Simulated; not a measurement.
# NaZn4As3, a composed functional: a self-consistent calculation at fixed positions

Program: an electronic-structure code (development build), plane waves with its own PAW datasets. The cell is strained, with displaced atoms. It was generated, and needn't be a real material.

## Input

Lengths are in Å, energies in eV and positions fractional. Keys for the starting density, mixing and convergence are left out.

```yaml
crystal:
  lattice:
    - [1.977507, 3.500006, 0.003019]
    - [-2.015945, 3.522199, 0.001834]
    - [0.015926, -2.333375, 10.766089]
  atoms:
    - { symbol: Na, position: [0.549037, 0.488714, 0.517595] }
    - { symbol: Zn, position: [0.127785, 0.086217, 0.250872] }
    - { symbol: Zn, position: [0.858434, 0.981981, 0.746842] }
    - { symbol: Zn, position: [0.268702, 0.38174, 0.896134] }
    - { symbol: Zn, position: [0.627203, 0.704485, 0.078941] }
    - { symbol: As, position: [0.245307, 0.205868, 0.688506] }
    - { symbol: As, position: [0.744193, 0.79312, 0.304336] }
    - { symbol: As, position: [0.982079, 0.013913, 0.999306] }
kpoints:
  mp_grid: { grid: [3, 3, 1], shift: [0, 0, 0] }
magnetization:
  spin_polarized: false
scf:
  occupations: { method: methfessel_paxton, width: 0.0167 }
hamiltonian:
  pseudopotentials: { kind: paw }
  xc:
    exchange: hjs_pbesol
    correlation: pbesol
    exx: { coeff: 0.291, omega: 0.201 }
basis:
  ecutwfc: 420
```

## Result

The hybrid ran on the mesh above. Its free energy and density were then corrected to a 5×5×2 mesh, by adding the change that a PBEsol run showed between the two meshes.

- Free energy: -29140.8618 eV per cell, -3642.6077 eV per atom (its zero depends on the PAW datasets)
- Valence electrons: 102
- k-points at the start of the run: 5
- Spin: not polarised

Electrons near each atom are the smooth valence density's integral over a sphere (radii in Å: Na 1.40, Zn 1.40, As 1.40). The spheres may overlap, only waves up to 11 Å⁻¹ are summed, and the values aren't ionic charges.

| Atom | Electrons |
|---|---|
| Na 1 | 8.26 |
| Zn 2 | 11.57 |
| Zn 3 | 11.60 |
| Zn 4 | 11.51 |
| Zn 5 | 11.49 |
| As 6 | 14.53 |
| As 7 | 14.41 |
| As 8 | 14.43 |

Long-wave Fourier components of the smooth valence density, as its integral over the cell times exp(-iG·r), in electrons:

| h k l | d, Å | Re | Im |
|---|---|---|---|
| 0 0 1 | 10.768 | 14.6 | 2.25 |
| 0 0 2 | 5.384 | -11.5 | -1.44 |
| 0 0 3 | 3.589 | 22.5 | 3.22 |
| 1 1 -1 | 3.490 | 22.7 | -1.76 |
| 0 1 0 | 3.468 | 17.5 | -2.50 |
| 1 0 0 | 3.436 | 8.76 | 1.36 |
| 1 1 0 | 3.432 | -6.29 | -3.88 |
| 0 1 -1 | 3.409 | -13.9 | 5.05 |
| 1 0 -1 | 3.378 | -4.26 | -3.72 |
| 1 1 -2 | 3.218 | 38.9 | 0.21 |
| 0 1 1 | 3.202 | 28.9 | 0.46 |
| 1 0 1 | 3.178 | 25.2 | -0.22 |
| 1 1 1 | 3.087 | -14.9 | 3.79 |
| 0 1 -2 | 3.069 | -18.5 | 7.41 |

This state isn't known to be the ground state.
